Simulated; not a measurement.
# Nb2Sb2Se2, r2SCAN: a self-consistent calculation at fixed positions

Program: an electronic-structure code (development build), plane waves with its own PAW datasets. The cell is a known structure type with other elements put in, at an estimated volume. It was generated, and needn't be a real material.

## Input

Lengths are in Å, energies in eV and positions fractional. Keys for the starting density, mixing and convergence are left out.

```yaml
crystal:
  lattice:
    - [0.0, 0.0, 5.095081]
    - [3.658819, 0.0, 0.0]
    - [1.82941, 6.515489, -2.54754]
  atoms:
    - { symbol: Nb, position: [0.6188, 0.8812, 0.2376] }
    - { symbol: Nb, position: [0.3812, 0.1188, 0.7624] }
    - { symbol: Sb, position: [0.221, 0.5, 0.0] }
    - { symbol: Sb, position: [0.779, 0.5, 0.0] }
    - { symbol: Se, position: [0.211, 0.789, 0.422] }
    - { symbol: Se, position: [0.789, 0.211, 0.578] }
kpoints:
  mp_grid: { grid: [4, 5, 3], shift: [0.5, 0.5, 0.5] }
magnetization:
  spin_polarized: false
scf:
  occupations: { method: fermi_dirac }
  lower_state_search: "off"
hamiltonian:
  pseudopotentials: { kind: paw }
  xc: r2scan
basis:
  ecutwfc: 500
```

## Result

- Free energy: -33082.1834 eV per cell, -5513.6972 eV per atom (its zero depends on the PAW datasets)
- Energy extrapolated to zero smearing: -33082.1248 eV per cell
- Valence electrons: 88
- k-points at the start of the run: 30
- Spin: not polarised

Electrons near each atom are the smooth valence density's integral over a sphere (radii in Å: Nb 1.40, Sb 1.40, Se 1.40). The spheres may overlap, only waves up to 11 Å⁻¹ are summed, and the values aren't ionic charges.

| Atom | Electrons |
|---|---|
| Nb 1 | 11.27 |
| Nb 2 | 11.27 |
| Sb 3 | 13.73 |
| Sb 4 | 13.73 |
| Se 5 | 15.07 |
| Se 6 | 15.07 |

Long-wave Fourier components of the smooth valence density, as its integral over the cell times exp(-iG·r), in electrons:

| h k l | d, Å | Re | Im |
|---|---|---|---|
| 0 0 1 | 6.516 | 2.24 | 0.00 |
| 1 0 0 | 4.745 | -3.55 | 0.00 |
| 1 0 -1 | 4.745 | -3.55 | 0.00 |
| 0 1 0 | 3.523 | -2.65 | 0.00 |
| 0 1 1 | 3.523 | -2.65 | 0.00 |
| 1 0 1 | 3.305 | -3.01 | 0.00 |
| 1 0 -2 | 3.305 | -3.01 | 0.00 |
| 0 0 2 | 3.258 | 17.3 | 0.00 |
| 1 1 0 | 2.972 | 5.07 | 0.00 |
| 1 -1 -1 | 2.972 | 5.07 | 0.00 |
| 0 1 2 | 2.798 | -38.2 | 0.00 |
| 0 1 -1 | 2.798 | -38.2 | 0.00 |
| 1 -1 0 | 2.704 | -21.8 | 0.00 |
| 1 1 1 | 2.704 | -21.8 | 0.00 |

This state isn't known to be the ground state.
